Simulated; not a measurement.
# Rh4Si4Nb4, PBEsol: a self-consistent calculation at fixed positions

Program: an electronic-structure code (development build), plane waves with its own PAW datasets. The cell is strained, with displaced atoms. It was generated, and needn't be a real material.

## Input

Lengths are in Å, energies in eV and positions fractional. Keys for the starting density, mixing and convergence are left out.

```yaml
crystal:
  lattice:
    - [6.251751, -0.001429, 0.005926]
    - [-0.000839, 3.688881, 0.006217]
    - [0.006769, 0.012097, 7.146182]
  atoms:
    - { symbol: Rh, position: [0.138247, 0.249414, 0.574793] }
    - { symbol: Rh, position: [0.364554, 0.696431, 0.096983] }
    - { symbol: Rh, position: [0.693407, 0.311366, 0.963761] }
    - { symbol: Rh, position: [0.870534, 0.698543, 0.441764] }
    - { symbol: Si, position: [0.75269, 0.245897, 0.623554] }
    - { symbol: Si, position: [0.736844, 0.7758, 0.159551] }
    - { symbol: Si, position: [0.224589, 0.319408, 0.843051] }
    - { symbol: Si, position: [0.188175, 0.763873, 0.381936] }
    - { symbol: Nb, position: [0.007245, 0.309849, 0.183039] }
    - { symbol: Nb, position: [0.478831, 0.783371, 0.692109] }
    - { symbol: Nb, position: [0.523275, 0.20477, 0.341115] }
    - { symbol: Nb, position: [0.944897, 0.806558, 0.817109] }
kpoints:
  mp_grid: { grid: [3, 5, 3], shift: [0.5, 0.5, 0.0] }
magnetization:
  spin_polarized: false
scf:
  occupations: { method: fermi_dirac }
  lower_state_search: "off"
hamiltonian:
  pseudopotentials: { kind: paw }
  xc: pbesol
basis:
  ecutwfc: 420
```

## Result

- Free energy: -45827.6476 eV per cell, -3818.9706 eV per atom (its zero depends on the PAW datasets)
- Energy extrapolated to zero smearing: -45827.5580 eV per cell
- Valence electrons: 136
- k-points at the start of the run: 23
- Spin: not polarised

Electrons near each atom are the smooth valence density's integral over a sphere (radii in Å: Rh 1.40, Si 1.40, Nb 1.40). The spheres may overlap, only waves up to 11 Å⁻¹ are summed, and the values aren't ionic charges.

| Atom | Electrons |
|---|---|
| Rh 1 | 17.21 |
| Rh 2 | 16.63 |
| Rh 3 | 16.88 |
| Rh 4 | 17.35 |
| Si 5 | 4.48 |
| Si 6 | 4.74 |
| Si 7 | 4.51 |
| Si 8 | 4.87 |
| Nb 9 | 11.78 |
| Nb 10 | 11.47 |
| Nb 11 | 11.56 |
| Nb 12 | 11.71 |

Long-wave Fourier components of the smooth valence density, as the integral over the cell of the density times exp(-iG·r), in electrons:

| h k l | d, Å | Re | Im |
|---|---|---|---|
| 0 0 1 | 7.146 | -2.55 | -2.79 |
| 1 0 0 | 6.252 | 5.90 | 5.89 |
| 1 0 1 | 4.710 | -14.1 | 8.23 |
| 1 0 -1 | 4.701 | -12.6 | 1.69 |
| 0 1 0 | 3.689 | -9.04 | -0.07 |
| 0 0 2 | 3.573 | 10.1 | -5.87 |
| 0 1 1 | 3.282 | -9.69 | 6.35 |
| 0 1 -1 | 3.273 | -2.42 | -6.49 |
| 1 -1 0 | 3.178 | -3.22 | 1.57 |
| 1 1 0 | 3.176 | -1.61 | -5.61 |
| 2 0 0 | 3.126 | 9.31 | 6.17 |
| 1 0 2 | 3.105 | -20.7 | 9.41 |
| 1 0 -2 | 3.100 | 26.3 | 2.98 |
| 1 1 1 | 2.907 | 33.8 | -3.08 |

This state isn't known to be the ground state.
